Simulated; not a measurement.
# Cs2Sm2Hg2Se6, r2SCAN: a self-consistent calculation at fixed positions

Program: an electronic-structure code (development build), plane waves with its own PAW datasets. The cell matches entry 4313800 of the Crystallography Open Database, at 1.015 times its volume per atom.

## Input

Lengths are in Å, energies in eV and positions fractional. Keys for the starting density, mixing and convergence are left out.

```yaml
crystal:
  lattice:
    - [2.15813918, 7.97944625, 0.0]
    - [2.15813918, -7.97944625, 0.0]
    - [0.0, 0.0, -11.19976944]
  atoms:
    - { symbol: Cs, position: [0.74314, 0.25686, 0.75] }
    - { symbol: Cs, position: [0.25686, 0.74314, 0.25] }
    - { symbol: Sm, position: [0.0, 0.0, 0.0] }
    - { symbol: Sm, position: [0.0, 0.0, 0.5] }
    - { symbol: Hg, position: [0.45454, 0.54546, 0.75] }
    - { symbol: Hg, position: [0.54546, 0.45454, 0.25] }
    - { symbol: Se, position: [0.37724, 0.62276, 0.95436] }
    - { symbol: Se, position: [0.62276, 0.37724, 0.45436] }
    - { symbol: Se, position: [0.62276, 0.37724, 0.04564] }
    - { symbol: Se, position: [0.37724, 0.62276, 0.54564] }
    - { symbol: Se, position: [0.06078, 0.93922, 0.75] }
    - { symbol: Se, position: [0.93922, 0.06078, 0.25] }
kpoints:
  mp_grid: { grid: [4, 4, 2], shift: [0.0, 0.0, 0.0] }
magnetization:
  spin_polarized: false
scf:
  occupations: { method: fermi_dirac }
  lower_state_search: standard
hamiltonian:
  pseudopotentials: { kind: paw }
  xc: r2scan
basis:
  ecutwfc: 500
```

## Result

- Free energy: -88419.3631 eV per cell, -7368.2803 eV per atom (its zero depends on the PAW datasets)
- Energy extrapolated to zero smearing: -88419.1514 eV per cell
- Valence electrons: 186
- k-points at the start of the run: 20 (the crystal's symmetry wasn't imposed)
- Spin: not polarised

Electrons near each atom are the smooth valence density's integral over a sphere (radii in Å: Cs 1.40, Sm 1.40, Hg 1.40, Se 1.40). The spheres may overlap, only waves up to 11 Å⁻¹ are summed, and the values aren't ionic charges.

| Atom | Electrons |
|---|---|
| Cs 1 | 6.70 |
| Cs 2 | 6.70 |
| Sm 3 | 13.57 |
| Sm 4 | 13.57 |
| Hg 5 | 18.65 |
| Hg 6 | 18.65 |
| Se 7 | 15.06 |
| Se 8 | 15.06 |
| Se 9 | 15.06 |
| Se 10 | 15.06 |
| Se 11 | 15.08 |
| Se 12 | 15.08 |

Long-wave Fourier components of the smooth valence density, as its integral over the cell times exp(-iG·r), in electrons:

| h k l | d, Å | Re | Im |
|---|---|---|---|
| 1 -1 0 | 7.979 | 68.3 | 0.00 |
| 1 -1 1 | 6.499 | -14.5 | 0.00 |
| 1 -1 -1 | 6.499 | 14.5 | 0.00 |
| 0 0 2 | 5.600 | -1.68 | 0.00 |
| 1 -1 2 | 4.584 | -11.1 | 0.00 |
| 1 -1 -2 | 4.584 | -11.1 | 0.00 |
| 0 1 0 | 4.167 | -20.9 | 0.00 |
| 1 0 0 | 4.167 | -20.9 | 0.00 |
| 2 -2 0 | 3.990 | -6.62 | 0.00 |
| 0 1 1 | 3.905 | -18.8 | 0.00 |
| 0 1 -1 | 3.905 | 18.8 | 0.00 |
| 1 0 1 | 3.905 | 18.8 | 0.00 |
| 1 0 -1 | 3.905 | -18.8 | 0.00 |
| 2 -2 1 | 3.758 | -3.89 | 0.00 |

This state isn't known to be the ground state.
